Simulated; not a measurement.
# Lu2Si2Al, r2SCAN: a self-consistent calculation at fixed positions

Program: an electronic-structure code (development build), plane waves with its own PAW datasets. The cell is a slab in vacuum. It was generated, and needn't be a real material.

## Input

Lengths are in Å, energies in eV and positions fractional. Keys for the starting density, mixing and convergence are left out.

```yaml
crystal:
  lattice:
    - [5.335807, 0.0, 0.0]
    - [2.457481, -4.878453, 0.0]
    - [0.0, 0.0, 19.17691145]
  atoms:
    - { symbol: Lu, position: [0.611683, 0.516021, 0.55675866] }
    - { symbol: Lu, position: [0.253259, 0.146929, 0.50707428] }
    - { symbol: Si, position: [0.680218, 0.282512, 0.44848056] }
    - { symbol: Si, position: [0.242937, 0.668972, 0.44324134] }
    - { symbol: Al, position: [0.835313, 0.912123, 0.52491148] }
kpoints:
  mp_grid: { grid: [4, 4, 1], shift: [0.0, 0.5, 0.0] }
magnetization:
  spin_polarized: false
scf:
  occupations: { method: fermi_dirac }
  lower_state_search: "off"
hamiltonian:
  pseudopotentials: { kind: paw }
  xc: r2scan
efield:
  axis: 3
  dipole_correction: true
  amplitude: 0.234
basis:
  ecutwfc: 500
```

## Result

- Free energy: -31302.3230 eV per cell, -6260.4646 eV per atom (its zero depends on the PAW datasets)
- Energy extrapolated to zero smearing: -31302.2444 eV per cell
- Valence electrons: 61
- k-points at the start of the run: 8
- Spin: not polarised

Electrons near each atom are the smooth valence density's integral over a sphere (radii in Å: Lu 1.40, Si 1.40, Al 1.40). The spheres may overlap, only waves up to 11 Å⁻¹ are summed, and the values aren't ionic charges.

| Atom | Electrons |
|---|---|
| Lu 1 | 23.06 |
| Lu 2 | 22.87 |
| Si 3 | 3.58 |
| Si 4 | 3.27 |
| Al 5 | 2.25 |

Long-wave Fourier components of the smooth valence density, as its integral over the cell times exp(-iG·r), in electrons:

| h k l | d, Å | Re | Im |
|---|---|---|---|
| 0 0 1 | 19.177 | -58.0 | 7.46 |
| 0 0 2 | 9.588 | 49.8 | -13.9 |
| 0 0 3 | 6.392 | -38.4 | 18.5 |
| 0 1 0 | 4.878 | -8.45 | -14.1 |
| 0 0 4 | 4.794 | 26.4 | -20.7 |
| 1 0 0 | 4.765 | -16.5 | -6.15 |
| 0 1 1 | 4.728 | 6.96 | 8.36 |
| 0 1 -1 | 4.728 | 7.18 | 19.8 |
| 1 0 1 | 4.625 | 11.3 | 1.85 |
| 1 0 -1 | 4.625 | 19.5 | 12.0 |
| 1 1 0 | 4.596 | 1.85 | -23.7 |
| 1 1 1 | 4.469 | 5.32 | 25.6 |
| 1 1 -1 | 4.469 | -6.66 | 19.9 |
| 0 1 2 | 4.348 | -3.09 | -3.58 |

This state isn't known to be the ground state.
